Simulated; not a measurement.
# Si6Ir2, PBE: a self-consistent calculation at fixed positions

Program: an electronic-structure code (development build), plane waves with its own PAW datasets. The cell matches entry 4344372 of the Crystallography Open Database, at 1.005 times its volume per atom.

## Input

Lengths are in Å, energies in eV and positions fractional. Keys for the starting density, mixing and convergence are left out.

```yaml
crystal:
  lattice:
    - [4.358326, 0.0, 0.0]
    - [-2.179163, 3.774425, 0.0]
    - [0.0, 0.0, 6.63315]
  atoms:
    - { symbol: Si, position: [0.818, 0.182, 0.083] }
    - { symbol: Si, position: [0.636, 0.818, 0.583] }
    - { symbol: Si, position: [0.818, 0.636, 0.083] }
    - { symbol: Si, position: [0.182, 0.818, 0.583] }
    - { symbol: Si, position: [0.364, 0.182, 0.083] }
    - { symbol: Si, position: [0.182, 0.364, 0.583] }
    - { symbol: Ir, position: [0.3333, 0.6667, 0.25] }
    - { symbol: Ir, position: [0.6666, 0.3333, 0.75] }
kpoints:
  mp_grid: { grid: [5, 5, 3], shift: [0.0, 0.0, 0.5] }
magnetization:
  spin_polarized: false
scf:
  occupations: { method: fermi_dirac }
  lower_state_search: "off"
hamiltonian:
  pseudopotentials: { kind: paw }
  xc: pbe
basis:
  ecutwfc: 420
```

## Result

- Free energy: -27678.6885 eV per cell, -3459.8361 eV per atom (its zero depends on the PAW datasets)
- Energy extrapolated to zero smearing: -27678.6385 eV per cell
- Valence electrons: 58
- k-points at the start of the run: 24
- Spin: not polarised

Electrons near each atom are the smooth valence density's integral over a sphere (radii in Å: Si 1.40, Ir 1.40). The spheres may overlap, only waves up to 11 Å⁻¹ are summed, and the values aren't ionic charges.

| Atom | Electrons |
|---|---|
| Si 1 | 4.70 |
| Si 2 | 4.70 |
| Si 3 | 4.70 |
| Si 4 | 4.70 |
| Si 5 | 4.70 |
| Si 6 | 4.70 |
| Ir 7 | 16.56 |
| Ir 8 | 16.56 |

Long-wave Fourier components of the smooth valence density, as its integral over the cell times exp(-iG·r), in electrons:

| h k l | d, Å | Re | Im |
|---|---|---|---|
| 0 1 0 | 3.774 | -11.5 | 0.00 |
| 1 0 0 | 3.774 | -11.5 | 0.00 |
| 1 -1 0 | 3.774 | -11.5 | 0.00 |
| 0 0 2 | 3.317 | -17.4 | -7.33 |
| 0 1 1 | 3.280 | 17.1 | -2.67 |
| 0 1 -1 | 3.280 | -17.1 | -2.67 |
| 1 0 1 | 3.280 | -17.1 | 2.66 |
| 1 0 -1 | 3.280 | 17.1 | 2.67 |
| 1 -1 1 | 3.280 | 17.1 | -2.66 |
| 1 -1 -1 | 3.280 | -17.1 | -2.67 |
| 0 1 2 | 2.491 | 8.08 | 0.05 |
| 0 1 -2 | 2.491 | 8.08 | -0.05 |
| 1 0 2 | 2.491 | 8.09 | 0.05 |
| 1 0 -2 | 2.491 | 8.09 | -0.05 |

This state isn't known to be the ground state.
